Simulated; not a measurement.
# Si2CK2Pb2, a composed functional: a self-consistent calculation at fixed positions

Program: an electronic-structure code (development build), plane waves with its own PAW datasets. The cell is a known structure type with other elements put in, at an estimated volume. It was generated, and needn't be a real material.

## Input

Lengths are in Å, energies in eV and positions fractional. Keys for the starting density, mixing and convergence are left out.

```yaml
crystal:
  lattice:
    - [2.797441, 4.845307, 0.0]
    - [-2.797441, 4.845307, 0.0]
    - [0.0, 0.0, 7.542657]
  atoms:
    - { symbol: Si, position: [0.0, 0.0, 0.28] }
    - { symbol: Si, position: [0.0, 0.0, 0.72] }
    - { symbol: C, position: [0.0, 0.0, 0.5] }
    - { symbol: K, position: [0.3333, 0.3334, 0.5] }
    - { symbol: K, position: [0.6667, 0.6666, 0.5] }
    - { symbol: Pb, position: [0.3333, 0.3334, 0.0] }
    - { symbol: Pb, position: [0.6667, 0.6666, 0.0] }
kpoints:
  mp_grid: { grid: [4, 4, 3], shift: [0.0, 0.0, 0.0] }
magnetization:
  spin_polarized: false
scf:
  occupations: { method: fermi_dirac }
  lower_state_search: "off"
hamiltonian:
  pseudopotentials: { kind: paw }
  xc: { exchange: { slater: 0.12, b88: 0.88 }, correlation: pbe }
basis:
  ecutwfc: 420
```

## Result

- Free energy: -28375.2005 eV per cell, -4053.6001 eV per atom (its zero depends on the PAW datasets)
- Energy extrapolated to zero smearing: -28375.1429 eV per cell
- Valence electrons: 58
- k-points at the start of the run: 14
- Spin: not polarised

Electrons near each atom are the smooth valence density's integral over a sphere (radii in Å: Si 1.40, C 1.06, K 1.40, Pb 1.40). The spheres may overlap, only waves up to 11 Å⁻¹ are summed, and the values aren't ionic charges.

| Atom | Electrons |
|---|---|
| Si 1 | 3.62 |
| Si 2 | 3.62 |
| C 3 | 4.13 |
| K 4 | 7.85 |
| K 5 | 7.85 |
| Pb 6 | 11.92 |
| Pb 7 | 11.92 |

Long-wave Fourier components of the smooth valence density, as its integral over the cell times exp(-iG·r), in electrons:

| h k l | d, Å | Re | Im |
|---|---|---|---|
| 0 0 1 | 7.543 | 4.22 | 0.00 |
| 0 1 0 | 4.845 | -9.11 | 0.00 |
| 1 1 0 | 4.845 | -9.10 | 0.00 |
| 1 0 0 | 4.845 | -9.10 | 0.00 |
| 0 1 1 | 4.077 | -7.28 | 0.00 |
| 0 1 -1 | 4.077 | -7.28 | 0.00 |
| 1 0 1 | 4.077 | -7.28 | 0.00 |
| 1 0 -1 | 4.077 | -7.28 | 0.00 |
| 1 1 1 | 4.077 | -7.28 | 0.00 |
| 1 1 -1 | 4.077 | -7.28 | 0.00 |
| 0 0 2 | 3.771 | 29.9 | 0.00 |
| 0 1 2 | 2.976 | -11.7 | 0.00 |
| 0 1 -2 | 2.976 | -11.7 | 0.00 |
| 1 0 2 | 2.976 | -11.7 | 0.00 |

This state isn't known to be the ground state.
